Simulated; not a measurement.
# Sn4Rh4Sr2, r2SCAN: a self-consistent calculation at fixed positions

Program: an electronic-structure code (development build), plane waves with its own PAW datasets. The cell is a known structure type with other elements put in, then strained and with its atoms displaced. It was generated, and needn't be a real material.

## Input

Lengths are in Å, energies in eV and positions fractional. Keys for the starting density, mixing and convergence are left out.

```yaml
crystal:
  lattice:
    - [4.490102, 0.059755, 0.021839]
    - [0.059755, 4.436908, 0.026589]
    - [0.051412, 0.062596, 10.446019]
  atoms:
    - { symbol: Sn, position: [0.979378, 0.516763, 0.880196] }
    - { symbol: Sn, position: [0.525968, 0.977098, 0.101763] }
    - { symbol: Rh, position: [0.01372, 0.48764, 0.623355] }
    - { symbol: Rh, position: [0.503251, 0.996455, 0.373677] }
    - { symbol: Sr, position: [0.968947, 0.502346, 0.244402] }
    - { symbol: Sr, position: [0.511841, 0.979411, 0.793332] }
    - { symbol: Sn, position: [0.056615, 0.976615, 0.509471] }
    - { symbol: Sn, position: [0.537399, 0.433026, 0.521505] }
    - { symbol: Rh, position: [0.990321, 0.980827, 0.994486] }
    - { symbol: Rh, position: [0.517621, 0.456311, 0.016591] }
kpoints:
  mp_grid: { grid: [4, 4, 2], shift: [0.0, 0.0, 0.0] }
magnetization:
  spin_polarized: false
scf:
  occupations: { method: fermi_dirac }
  lower_state_search: "off"
hamiltonian:
  pseudopotentials: { kind: paw }
  xc: r2scan
basis:
  ecutwfc: 500
```

## Result

- Free energy: -56929.7299 eV per cell, -5692.9730 eV per atom (its zero depends on the PAW datasets)
- Energy extrapolated to zero smearing: -56929.6423 eV per cell
- Valence electrons: 144
- k-points at the start of the run: 20
- Spin: not polarised

Electrons near each atom are the smooth valence density's integral over a sphere (radii in Å: Sn 1.40, Rh 1.40, Sr 1.40). The spheres may overlap, only waves up to 11 Å⁻¹ are summed, and the values aren't ionic charges.

| Atom | Electrons |
|---|---|
| Sn 1 | 12.66 |
| Sn 2 | 12.89 |
| Rh 3 | 16.65 |
| Rh 4 | 16.44 |
| Sr 5 | 8.05 |
| Sr 6 | 8.13 |
| Sn 7 | 12.57 |
| Sn 8 | 12.57 |
| Rh 9 | 16.67 |
| Rh 10 | 16.67 |

Long-wave Fourier components of the smooth valence density, as its integral over the cell times exp(-iG·r), in electrons:

| h k l | d, Å | Re | Im |
|---|---|---|---|
| 0 0 1 | 10.445 | 6.20 | 2.05 |
| 0 0 2 | 5.223 | 41.4 | -2.62 |
| 1 0 0 | 4.489 | -0.42 | 5.16 |
| 0 1 0 | 4.436 | 1.15 | -2.01 |
| 1 0 1 | 4.138 | -0.07 | 27.2 |
| 1 0 -1 | 4.110 | -3.76 | -14.0 |
| 0 1 1 | 4.100 | 2.33 | -14.9 |
| 0 1 -1 | 4.065 | 1.50 | 21.5 |
| 0 0 3 | 3.482 | 9.44 | 3.40 |
| 1 0 2 | 3.420 | -2.70 | -4.69 |
| 0 1 2 | 3.401 | 1.04 | 9.47 |
| 1 0 -2 | 3.388 | -1.27 | 4.77 |
| 0 1 -2 | 3.361 | 6.57 | -17.7 |
| 1 1 0 | 3.198 | -10.5 | 2.61 |

This state isn't known to be the ground state.
